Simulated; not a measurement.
# Au32, PBE: a self-consistent calculation at fixed positions

Program: an electronic-structure code (development build), plane waves with its own PAW datasets. The cell is disordered. It was generated, and needn't be a real material.

## Input

Lengths are in Å, energies in eV and positions fractional. Keys for the starting density, mixing and convergence are left out.

```yaml
crystal:
  lattice:
    - [8.936371, -0.851872, 0.394637]
    - [-0.347942, 8.048542, 2.042894]
    - [1.088993, -1.011289, 7.915257]
  atoms:
    - { symbol: Au, position: [0.711867, 0.97153, 0.457652] }
    - { symbol: Au, position: [0.984124, 0.981766, 0.546095] }
    - { symbol: Au, position: [0.229151, 0.049153, 0.812549] }
    - { symbol: Au, position: [0.138799, 0.32256, 0.907641] }
    - { symbol: Au, position: [0.240225, 0.220471, 0.182726] }
    - { symbol: Au, position: [0.227581, 0.217307, 0.514422] }
    - { symbol: Au, position: [0.952583, 0.272411, 0.212677] }
    - { symbol: Au, position: [0.714474, 0.169804, 0.083095] }
    - { symbol: Au, position: [0.302463, 0.50114, 0.623424] }
    - { symbol: Au, position: [0.828703, 0.558953, 0.340737] }
    - { symbol: Au, position: [0.459648, 0.111193, 0.32006] }
    - { symbol: Au, position: [0.523455, 0.121505, 0.664295] }
    - { symbol: Au, position: [0.767307, 0.037555, 0.798004] }
    - { symbol: Au, position: [0.242194, 0.867924, 0.279163] }
    - { symbol: Au, position: [0.440019, 0.062461, 0.003244] }
    - { symbol: Au, position: [0.625084, 0.361548, 0.82558] }
    - { symbol: Au, position: [0.974363, 0.5598, 0.021804] }
    - { symbol: Au, position: [0.244013, 0.733764, 0.884404] }
    - { symbol: Au, position: [0.805615, 0.26803, 0.529203] }
    - { symbol: Au, position: [0.956211, 0.880488, 0.953048] }
    - { symbol: Au, position: [0.365312, 0.591912, 0.280031] }
    - { symbol: Au, position: [0.097088, 0.703283, 0.596452] }
    - { symbol: Au, position: [0.579016, 0.8558, 0.174095] }
    - { symbol: Au, position: [0.795135, 0.673915, 0.639263] }
    - { symbol: Au, position: [0.3876, 0.488968, 0.976539] }
    - { symbol: Au, position: [0.372138, 0.865626, 0.565742] }
    - { symbol: Au, position: [0.546966, 0.798866, 0.784172] }
    - { symbol: Au, position: [0.928237, 0.423828, 0.749649] }
    - { symbol: Au, position: [0.571984, 0.667912, 0.466138] }
    - { symbol: Au, position: [0.713404, 0.656918, 0.976252] }
    - { symbol: Au, position: [0.594351, 0.416179, 0.226206] }
    - { symbol: Au, position: [0.078072, 0.455068, 0.416445] }
kpoints:
  mp_grid: { grid: [2, 3, 3], shift: [0.0, 0.0, 0.5] }
magnetization:
  spin_polarized: false
scf:
  occupations: { method: fermi_dirac }
  lower_state_search: "off"
hamiltonian:
  pseudopotentials: { kind: paw }
  xc: pbe
basis:
  ecutwfc: 420
```

## Result

- Free energy: -420766.6707 eV per cell, -13148.9585 eV per atom (its zero depends on the PAW datasets)
- Energy extrapolated to zero smearing: -420766.5188 eV per cell
- Valence electrons: 608
- k-points at the start of the run: 10
- Spin: not polarised

Electrons near each atom are the smooth valence density's integral over a sphere (radii in Å: Au 1.40). The spheres may overlap, only waves up to 11 Å⁻¹ are summed, and the values aren't ionic charges.

| Atom | Electrons |
|---|---|
| Au 1 | 17.96 |
| Au 2 | 17.89 |
| Au 3 | 18.05 |
| Au 4 | 18.06 |
| Au 5 | 18.04 |
| Au 6 | 18.00 |
| Au 7 | 18.03 |
| Au 8 | 18.01 |
| Au 9 | 17.98 |
| Au 10 | 18.02 |
| Au 11 | 18.17 |
| Au 12 | 18.12 |
| Au 13 | 18.02 |
| Au 14 | 17.85 |
| Au 15 | 18.07 |
| Au 16 | 17.94 |
| Au 17 | 18.05 |
| Au 18 | 18.00 |
| Au 19 | 18.13 |
| Au 20 | 17.86 |
| Au 21 | 18.05 |
| Au 22 | 18.09 |
| Au 23 | 17.99 |
| Au 24 | 18.07 |
| Au 25 | 17.98 |
| Au 26 | 18.16 |
| Au 27 | 18.07 |
| Au 28 | 18.08 |
| Au 29 | 18.13 |
| Au 30 | 18.06 |
| Au 31 | 17.96 |
| Au 32 | 18.08 |

Long-wave Fourier components of the smooth valence density, as its integral over the cell times exp(-iG·r), in electrons:

| h k l | d, Å | Re | Im |
|---|---|---|---|
| 1 0 0 | 8.726 | -27.0 | 1.82 |
| 0 1 0 | 8.166 | -8.30 | -0.41 |
| 0 0 1 | 7.828 | -12.4 | 22.7 |
| 1 0 1 | 6.536 | -17.2 | 24.3 |
| 1 -1 0 | 6.458 | -37.4 | 13.8 |
| 0 1 1 | 6.097 | -31.4 | 2.49 |
| 1 1 0 | 5.565 | -42.3 | -19.7 |
| 1 0 -1 | 5.308 | -4.67 | -17.5 |
| 0 1 -1 | 5.290 | 16.2 | -29.4 |
| 1 1 1 | 5.120 | -24.7 | 16.0 |
| 1 -1 1 | 5.085 | 15.1 | -18.5 |
| 1 -1 -1 | 4.884 | 7.73 | -15.2 |
| 2 0 0 | 4.363 | -24.3 | 0.84 |
| 2 0 1 | 4.197 | 16.0 | -21.9 |

This state isn't known to be the ground state.
